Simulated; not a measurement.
# Si2AgPt2, a composed functional: a self-consistent calculation at fixed positions

Program: an electronic-structure code (development build), plane waves with its own PAW datasets. The cell is a known structure type with other elements put in, then strained and with its atoms displaced. It was generated, and needn't be a real material.

## Input

Lengths are in Å, energies in eV and positions fractional. Keys for the starting density, mixing and convergence are left out.

```yaml
crystal:
  lattice:
    - [-0.097893, 3.947476, 0.059396]
    - [3.983709, -0.097893, 0.074527]
    - [1.857005, 1.85633, -4.512198]
  atoms:
    - { symbol: Si, position: [0.37351, 0.322728, 0.269158] }
    - { symbol: Si, position: [0.635144, 0.591591, 0.727631] }
    - { symbol: Ag, position: [0.992362, 0.930777, 0.058744] }
    - { symbol: Pt, position: [0.73921, 0.20087, 0.484233] }
    - { symbol: Pt, position: [0.238609, 0.763787, 0.511981] }
kpoints:
  mp_grid: { grid: [3, 3, 3], shift: [0, 0, 0] }
magnetization:
  spin_polarized: false
scf:
  occupations: { method: fermi_dirac }
hamiltonian:
  pseudopotentials: { kind: paw }
  xc: { preset: r2scan0, exx: 0.225 }
basis:
  ecutwfc: 500
```

## Result

The hybrid ran on the mesh above. Its free energy and density were then corrected to a 5×5×4 mesh, by adding the change that an r2SCAN run showed between the two meshes.

- Free energy: -33947.7728 eV per cell, -6789.5546 eV per atom (its zero depends on the PAW datasets)
- Valence electrons: 63
- k-points at the start of the run: 14
- Spin: not polarised

Electrons near each atom are the smooth valence density's integral over a sphere (radii in Å: Si 1.40, Ag 1.40, Pt 1.40). The spheres may overlap, only waves up to 11 Å⁻¹ are summed, and the values aren't ionic charges.

| Atom | Electrons |
|---|---|
| Si 1 | 4.89 |
| Si 2 | 4.52 |
| Ag 3 | 18.14 |
| Pt 4 | 17.91 |
| Pt 5 | 17.90 |

Long-wave Fourier components of the smooth valence density, as its integral over the cell times exp(-iG·r), in electrons:

| h k l | d, Å | Re | Im |
|---|---|---|---|
| 0 0 1 | 4.575 | -14.4 | -6.03 |
| 0 1 0 | 3.701 | 15.8 | 6.00 |
| 1 0 0 | 3.663 | 12.0 | 0.74 |
| 0 1 1 | 3.598 | 5.00 | -0.54 |
| 1 0 1 | 3.580 | 13.5 | -4.26 |
| 1 -1 0 | 2.873 | -7.34 | -4.41 |
| 1 1 1 | 2.732 | -5.50 | -1.92 |
| 0 1 -1 | 2.467 | 6.32 | 7.81 |
| 1 0 -1 | 2.450 | 9.00 | 4.21 |
| 1 -1 1 | 2.439 | 24.7 | -7.68 |
| 1 -1 -1 | 2.428 | 27.0 | -0.97 |
| 1 1 0 | 2.397 | 25.5 | 7.79 |
| 0 1 2 | 2.377 | 16.6 | -2.10 |
| 1 0 2 | 2.377 | 5.76 | -6.91 |

This state isn't known to be the ground state.
